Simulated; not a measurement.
# Tl2Hf2S2, a composed functional: a self-consistent calculation at fixed positions

Program: an electronic-structure code (development build), plane waves with its own PAW datasets. The cell is a known structure type with other elements put in, at an estimated volume. It was generated, and needn't be a real material.

## Input

Lengths are in Å, energies in eV and positions fractional. Keys for the starting density, mixing and convergence are left out.

```yaml
crystal:
  lattice:
    - [3.872611, 0.0, 0.0]
    - [0.0, 3.872611, 0.0]
    - [0.0, 0.0, 8.517599]
  atoms:
    - { symbol: Tl, position: [0.0, 0.0, 0.0] }
    - { symbol: Tl, position: [0.5, 0.5, 0.0] }
    - { symbol: Hf, position: [0.0, 0.5, 0.275] }
    - { symbol: Hf, position: [0.5, 0.0, 0.725] }
    - { symbol: S, position: [0.0, 0.5, 0.617] }
    - { symbol: S, position: [0.5, 0.0, 0.383] }
kpoints:
  mp_grid: { grid: [5, 5, 2], shift: [0.5, 0.5, 0.5] }
magnetization:
  spin_polarized: false
scf:
  occupations: { method: gaussian, width: 0.0155 }
  lower_state_search: "off"
hamiltonian:
  pseudopotentials: { kind: paw }
  xc: { exchange: r2scan, correlation: pbesol }
basis:
  ecutwfc: 500
```

## Result

- Free energy: -56256.5339 eV per cell, -9376.0890 eV per atom (its zero depends on the PAW datasets)
- Energy extrapolated to zero smearing: -56256.5332 eV per cell
- Valence electrons: 90
- k-points at the start of the run: 6
- Spin: not polarised

Electrons near each atom are the smooth valence density's integral over a sphere (radii in Å: Tl 1.40, Hf 1.40, S 1.32). The spheres may overlap, only waves up to 11 Å⁻¹ are summed, and the values aren't ionic charges.

| Atom | Electrons |
|---|---|
| Tl 1 | 11.71 |
| Tl 2 | 11.71 |
| Hf 3 | 23.66 |
| Hf 4 | 23.66 |
| S 5 | 5.33 |
| S 6 | 5.33 |

Long-wave Fourier components of the smooth valence density, as its integral over the cell times exp(-iG·r), in electrons:

| h k l | d, Å | Re | Im |
|---|---|---|---|
| 0 0 1 | 8.518 | 8.09 | 0.00 |
| 0 0 2 | 4.259 | -20.0 | 0.00 |
| 0 1 1 | 3.525 | 0.00 | 33.0 |
| 0 1 -1 | 3.525 | 0.00 | -33.0 |
| 1 0 1 | 3.525 | 0.00 | -33.0 |
| 1 0 -1 | 3.525 | 0.00 | 33.0 |
| 0 1 2 | 2.865 | 0.00 | -5.42 |
| 0 1 -2 | 2.865 | 0.00 | 5.42 |
| 1 0 2 | 2.865 | 0.00 | 5.42 |
| 1 0 -2 | 2.865 | 0.00 | -5.42 |
| 0 0 3 | 2.839 | 30.4 | 0.00 |
| 1 1 0 | 2.738 | -24.4 | 0.00 |
| 1 -1 0 | 2.738 | -24.4 | 0.00 |
| 1 1 1 | 2.607 | 19.6 | 0.00 |

This state isn't known to be the ground state.
